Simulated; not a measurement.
# SrHGeGa, HSE06: a self-consistent calculation at fixed positions

Program: an electronic-structure code (development build), plane waves with its own PAW datasets. The cell matches entry 4124013 of the Crystallography Open Database, at 1.041 times its volume per atom.

## Input

Lengths are in Å, energies in eV and positions fractional. Keys for the starting density, mixing and convergence are left out.

```yaml
crystal:
  lattice:
    - [4.27893, 0.0, 0.0]
    - [-2.139465, 3.705666, 0.0]
    - [0.0, 0.0, 5.035985]
  atoms:
    - { symbol: Sr, position: [0.0, 0.0, 0.0] }
    - { symbol: H, position: [0.6667, 0.3333, 0.9056] }
    - { symbol: Ge, position: [0.3333, 0.6667, 0.4402] }
    - { symbol: Ga, position: [0.6667, 0.3333, 0.5585] }
kpoints:
  mp_grid: { grid: [3, 3, 2], shift: [0, 0, 0] }
magnetization:
  spin_polarized: false
scf:
  occupations: { method: gaussian, width: 0.0965 }
hamiltonian:
  pseudopotentials: { kind: paw }
  xc: hse06
basis:
  ecutwfc: 420
```

## Result

The hybrid ran on the mesh above. Its free energy and density were then corrected to a 5×5×4 mesh, by adding the change that a PBE run showed between the two meshes.

- Free energy: -11644.0784 eV per cell, -2911.0196 eV per atom (its zero depends on the PAW datasets)
- Valence electrons: 38
- k-points at the start of the run: 8
- Spin: not polarised

Electrons near each atom are the smooth valence density's integral over a sphere (radii in Å: Sr 1.40, H 0.66, Ge 1.40, Ga 1.40). The spheres may overlap, only waves up to 11 Å⁻¹ are summed, and the values aren't ionic charges.

| Atom | Electrons |
|---|---|
| Sr 1 | 8.04 |
| H 2 | 0.68 |
| Ge 3 | 13.07 |
| Ga 4 | 12.21 |

Long-wave Fourier components of the smooth valence density, as its integral over the cell times exp(-iG·r), in electrons:

| h k l | d, Å | Re | Im |
|---|---|---|---|
| 0 0 1 | 5.036 | -13.7 | 0.06 |
| 0 1 0 | 3.706 | -5.20 | 0.01 |
| 1 0 0 | 3.706 | -5.20 | -0.01 |
| 1 -1 0 | 3.706 | -5.21 | 0.01 |
| 0 1 1 | 2.985 | 19.3 | -1.02 |
| 0 1 -1 | 2.985 | 6.71 | -0.94 |
| 1 0 1 | 2.985 | 6.71 | 0.94 |
| 1 0 -1 | 2.985 | 19.3 | 1.02 |
| 1 -1 1 | 2.985 | 19.3 | -1.02 |
| 1 -1 -1 | 2.985 | 6.73 | -0.94 |
| 0 0 2 | 2.518 | 16.2 | 0.96 |
| 1 1 0 | 2.139 | 18.1 | 0.00 |
| 1 -2 0 | 2.139 | 18.1 | 0.00 |
| 2 -1 0 | 2.139 | 18.1 | 0.00 |

This state isn't known to be the ground state.
